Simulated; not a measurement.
# Sc5Pd4B6, PBE: a self-consistent calculation at fixed positions

Program: an electronic-structure code (development build), plane waves with its own PAW datasets. The cell is a known structure type with other elements put in, then strained and with its atoms displaced. It was generated, and needn't be a real material.

## Input

Lengths are in Å, energies in eV and positions fractional. Keys for the starting density, mixing and convergence are left out.

```yaml
crystal:
  lattice:
    - [-1.847594, 4.418132, 6.43196]
    - [3.701214, 0.025985, -0.016859]
    - [1.909406, 4.39815, -6.398915]
  atoms:
    - { symbol: Sc, position: [0.005968, 0.99814, 0.007424] }
    - { symbol: Sc, position: [0.271476, 0.282059, 0.721184] }
    - { symbol: Sc, position: [0.723155, 0.72815, 0.268976] }
    - { symbol: Sc, position: [0.664829, 0.496533, 0.663707] }
    - { symbol: Sc, position: [0.331016, 0.503666, 0.335019] }
    - { symbol: Pd, position: [0.436926, 0.167822, 0.10183] }
    - { symbol: Pd, position: [0.908105, 0.168501, 0.565651] }
    - { symbol: Pd, position: [0.568739, 0.827725, 0.905887] }
    - { symbol: Pd, position: [0.103013, 0.827369, 0.445546] }
    - { symbol: B, position: [0.735892, 0.363527, 0.02541] }
    - { symbol: B, position: [0.970879, 0.345632, 0.266182] }
    - { symbol: B, position: [0.276035, 0.642774, 0.978816] }
    - { symbol: B, position: [0.023253, 0.652061, 0.723783] }
    - { symbol: B, position: [0.417145, 0.889999, 0.596171] }
    - { symbol: B, position: [0.592765, 0.09034, 0.41292] }
kpoints:
  mp_grid: { grid: [3, 5, 3], shift: [0.5, 0.5, 0.0] }
magnetization:
  spin_polarized: false
scf:
  occupations: { method: fermi_dirac }
  lower_state_search: "off"
hamiltonian:
  pseudopotentials: { kind: paw }
  xc: pbe
basis:
  ecutwfc: 420
```

## Result

- Free energy: -39512.3247 eV per cell, -2634.1550 eV per atom (its zero depends on the PAW datasets)
- Energy extrapolated to zero smearing: -39512.1619 eV per cell
- Valence electrons: 145
- k-points at the start of the run: 23
- Spin: not polarised

Electrons near each atom are the smooth valence density's integral over a sphere (radii in Å: Sc 1.40, Pd 1.40, B 1.15). The spheres may overlap, only waves up to 11 Å⁻¹ are summed, and the values aren't ionic charges.

| Atom | Electrons |
|---|---|
| Sc 1 | 9.32 |
| Sc 2 | 9.76 |
| Sc 3 | 9.74 |
| Sc 4 | 9.64 |
| Sc 5 | 9.63 |
| Pd 6 | 17.57 |
| Pd 7 | 17.59 |
| Pd 8 | 17.57 |
| Pd 9 | 17.57 |
| B 10 | 2.61 |
| B 11 | 2.57 |
| B 12 | 2.58 |
| B 13 | 2.61 |
| B 14 | 2.71 |
| B 15 | 2.69 |

Long-wave Fourier components of the smooth valence density, as its integral over the cell times exp(-iG·r), in electrons:

| h k l | d, Å | Re | Im |
|---|---|---|---|
| 1 0 0 | 7.288 | -6.23 | -0.69 |
| 0 0 1 | 7.238 | -6.93 | -0.13 |
| 1 0 -1 | 6.407 | -24.8 | 0.47 |
| 1 0 1 | 4.408 | -35.6 | 2.89 |
| 2 0 -1 | 3.855 | 6.48 | -0.23 |
| 1 0 -2 | 3.833 | 9.33 | 0.52 |
| 2 0 0 | 3.644 | 14.3 | -2.22 |
| 0 0 2 | 3.619 | 15.7 | -3.80 |
| 1 -1 -1 | 3.564 | 15.3 | -0.62 |
| 0 1 0 | 3.547 | 14.0 | 0.72 |
| 0 1 1 | 3.430 | 14.3 | -0.28 |
| 1 -1 0 | 3.395 | 14.7 | 0.99 |
| 2 0 -2 | 3.203 | 2.67 | 0.09 |
| 1 -1 -2 | 3.030 | 4.23 | 0.33 |

This state isn't known to be the ground state.
